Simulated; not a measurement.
# F12Pd2Zn2Fe, a composed functional: a self-consistent calculation at fixed positions

Program: an electronic-structure code (development build), plane waves with its own PAW datasets. The cell is a crystal's, with a point defect. It was generated, and needn't be a real material.

## Input

Lengths are in Å, energies in eV and positions fractional. Keys for the starting density, mixing and convergence are left out.

```yaml
crystal:
  lattice:
    - [4.994122, 2.864696, -4.468472]
    - [-2.433912, 4.157718, -0.018757]
    - [2.614601, 1.47026, 4.619714]
  atoms:
    - { symbol: F, position: [0.213572, 0.845025, 0.015706], spin: 0.0 }
    - { symbol: F, position: [0.742797, 0.391128, 0.489424], spin: 0.0 }
    - { symbol: F, position: [0.053484, 0.306337, 0.831475], spin: 0.0 }
    - { symbol: F, position: [0.575904, 0.800168, 0.363734], spin: 0.0 }
    - { symbol: F, position: [0.434293, 0.326084, 0.187414], spin: 0.0 }
    - { symbol: F, position: [0.909362, 0.827065, 0.689769], spin: 0.0 }
    - { symbol: F, position: [0.266338, 0.666736, 0.492991], spin: 0.0 }
    - { symbol: F, position: [0.749614, 0.177867, 0.999511], spin: 0.0 }
    - { symbol: F, position: [0.42136, 0.199401, 0.668837], spin: 0.0 }
    - { symbol: F, position: [0.940239, 0.687835, 0.170003], spin: 0.0 }
    - { symbol: F, position: [0.066338, 0.136166, 0.317283], spin: 0.0 }
    - { symbol: F, position: [0.559317, 0.656116, 0.816922], spin: 0.0 }
    - { symbol: Pd, position: [0.986337, 0.019544, 0.013991], spin: 1.0 }
    - { symbol: Pd, position: [0.503164, 0.491055, 0.495327], spin: 1.0 }
    - { symbol: Zn, position: [0.990452, 0.508578, 0.508241], spin: 0.0 }
    - { symbol: Zn, position: [0.469877, 0.986227, 0.998495], spin: 0.0 }
    - { symbol: Fe, position: [0.224163, 0.962382, 0.660324], spin: 4.0 }
kpoints:
  mp_grid: { grid: [3, 4, 4], shift: [0.5, 0.0, 0.5] }
magnetization:
  spin_polarized: true
scf:
  occupations: { method: fermi_dirac, width: 0.0786 }
hamiltonian:
  pseudopotentials: { kind: paw }
  xc: { exchange: { rpbe: 0.83, b88: 0.17 }, correlation: lda }
total_charge: 2
basis:
  ecutwfc: 420
```

## Result

- Free energy: -35136.9088 eV per cell, -2066.8770 eV per atom (its zero depends on the PAW datasets)
- Energy extrapolated to zero smearing: -35136.8855 eV per cell
- Valence electrons: 158
- k-points at the start of the run: 24
- Spin: collinear
- Total spin moment of the cell: about 4.0 μB

Electrons near each atom are the smooth valence density's integral over a sphere (radii in Å: F 0.96, Pd 1.40, Zn 1.40, Fe 1.40). The spheres may overlap, only waves up to 11 Å⁻¹ are summed, and the values aren't ionic charges. The spin moments are the program's own, from other spheres that don't overlap.

| Atom | Electrons | Spin moment, μB |
|---|---|---|
| F 1 | 6.79 | 0.06 |
| F 2 | 6.78 | 0.00 |
| F 3 | 6.80 | 0.03 |
| F 4 | 6.77 | 0.01 |
| F 5 | 6.74 | 0.00 |
| F 6 | 6.69 | 0.02 |
| F 7 | 6.85 | 0.10 |
| F 8 | 6.68 | 0.00 |
| F 9 | 6.87 | 0.07 |
| F 10 | 6.73 | 0.00 |
| F 11 | 6.78 | 0.01 |
| F 12 | 6.69 | 0.00 |
| Pd 13 | 18.56 | -0.02 |
| Pd 14 | 18.64 | 0.00 |
| Zn 15 | 11.48 | 0.00 |
| Zn 16 | 11.31 | 0.00 |
| Fe 17 | 16.09 | 3.12 |

Long-wave Fourier components of the smooth valence density, as its integral over the cell times exp(-iG·r), in electrons:

| h k l | d, Å | Re | Im |
|---|---|---|---|
| 1 0 0 | 7.262 | 3.09 | -12.9 |
| 0 0 1 | 5.488 | -8.37 | 10.0 |
| 0 1 0 | 4.817 | 11.2 | 3.43 |
| 1 0 -1 | 4.567 | 3.96 | 4.62 |
| 1 0 1 | 4.211 | 21.9 | 5.25 |
| 1 -1 0 | 4.025 | 11.2 | -16.9 |
| 1 1 0 | 4.004 | 20.3 | -15.9 |
| 0 1 -1 | 3.644 | 42.9 | -13.2 |
| 2 0 0 | 3.631 | 38.6 | 2.09 |
| 0 1 1 | 3.597 | 39.2 | 3.03 |
| 1 1 -1 | 3.327 | -9.64 | 5.98 |
| 1 -1 -1 | 3.302 | -9.63 | 10.1 |
| 1 -1 1 | 3.192 | 4.96 | 6.55 |
| 2 0 -1 | 3.153 | 6.12 | 13.6 |

This state isn't known to be the ground state.
